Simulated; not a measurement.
# InTl6Zn, a composed functional: a self-consistent calculation at fixed positions

Program: an electronic-structure code (development build), plane waves with its own PAW datasets. The cell is a known structure type with other elements put in, at an estimated volume, with no exact symmetry. It was generated, and needn't be a real material.

## Input

Lengths are in Å, energies in eV and positions fractional. Keys for the starting density, mixing and convergence are left out.

```yaml
crystal:
  lattice:
    - [3.33917911, 5.73624348, 0.0215366]
    - [-3.38189606, 5.76090591, 0.00985652]
    - [0.02481238, -3.81597036, 6.01155777]
  atoms:
    - { symbol: In, position: [0.500959, 0.504816, 0.499177] }
    - { symbol: Tl, position: [0.229214, 0.633709, 0.766363] }
    - { symbol: Tl, position: [0.909615, 0.223551, 0.75236] }
    - { symbol: Tl, position: [0.606496, 0.906499, 0.752601] }
    - { symbol: Tl, position: [0.760279, 0.375292, 0.235505] }
    - { symbol: Tl, position: [0.094578, 0.774105, 0.234627] }
    - { symbol: Tl, position: [0.373738, 0.106214, 0.236498] }
    - { symbol: Zn, position: [0.001889, 0.019781, 0.010255] }
kpoints:
  mp_grid: { grid: [3, 3, 3], shift: [0.5, 0.0, 0.0] }
magnetization:
  spin_polarized: false
scf:
  occupations: { method: fermi_dirac }
  lower_state_search: "off"
hamiltonian:
  pseudopotentials: { kind: paw }
  xc: { exchange: rpw86, correlation: pbe }
basis:
  ecutwfc: 420
```

## Result

- Free energy: -78150.4383 eV per cell, -9768.8048 eV per atom (its zero depends on the PAW datasets)
- Energy extrapolated to zero smearing: -78150.3545 eV per cell
- Valence electrons: 103
- k-points at the start of the run: 14
- Spin: not polarised

Electrons near each atom are the smooth valence density's integral over a sphere (radii in Å: In 1.40, Tl 1.40, Zn 1.40). The spheres may overlap, only waves up to 11 Å⁻¹ are summed, and the values aren't ionic charges.

| Atom | Electrons |
|---|---|
| In 1 | 11.79 |
| Tl 2 | 11.34 |
| Tl 3 | 11.35 |
| Tl 4 | 11.33 |
| Tl 5 | 11.38 |
| Tl 6 | 11.36 |
| Tl 7 | 11.38 |
| Zn 8 | 11.96 |

Long-wave Fourier components of the smooth valence density, as its integral over the cell times exp(-iG·r), in electrons:

| h k l | d, Å | Re | Im |
|---|---|---|---|
| 0 0 1 | 6.022 | 4.09 | -0.67 |
| 0 1 0 | 5.540 | 5.63 | -1.24 |
| 1 0 0 | 5.518 | 3.82 | -1.20 |
| 1 1 -1 | 5.469 | 3.36 | 0.54 |
| 0 1 -1 | 4.894 | 26.6 | -1.54 |
| 1 1 0 | 4.862 | 27.1 | -2.21 |
| 1 0 -1 | 4.858 | 25.3 | -0.62 |
| 1 0 1 | 3.570 | 14.6 | -1.60 |
| 0 1 1 | 3.568 | 12.2 | -0.69 |
| 1 1 -2 | 3.542 | 13.8 | -0.29 |
| 1 -1 0 | 3.361 | -4.46 | 0.27 |
| 1 2 -1 | 3.340 | -5.94 | -1.38 |
| 2 1 -1 | 3.318 | -4.15 | -1.83 |
| 0 1 -2 | 3.070 | -1.84 | 1.58 |

This state isn't known to be the ground state.
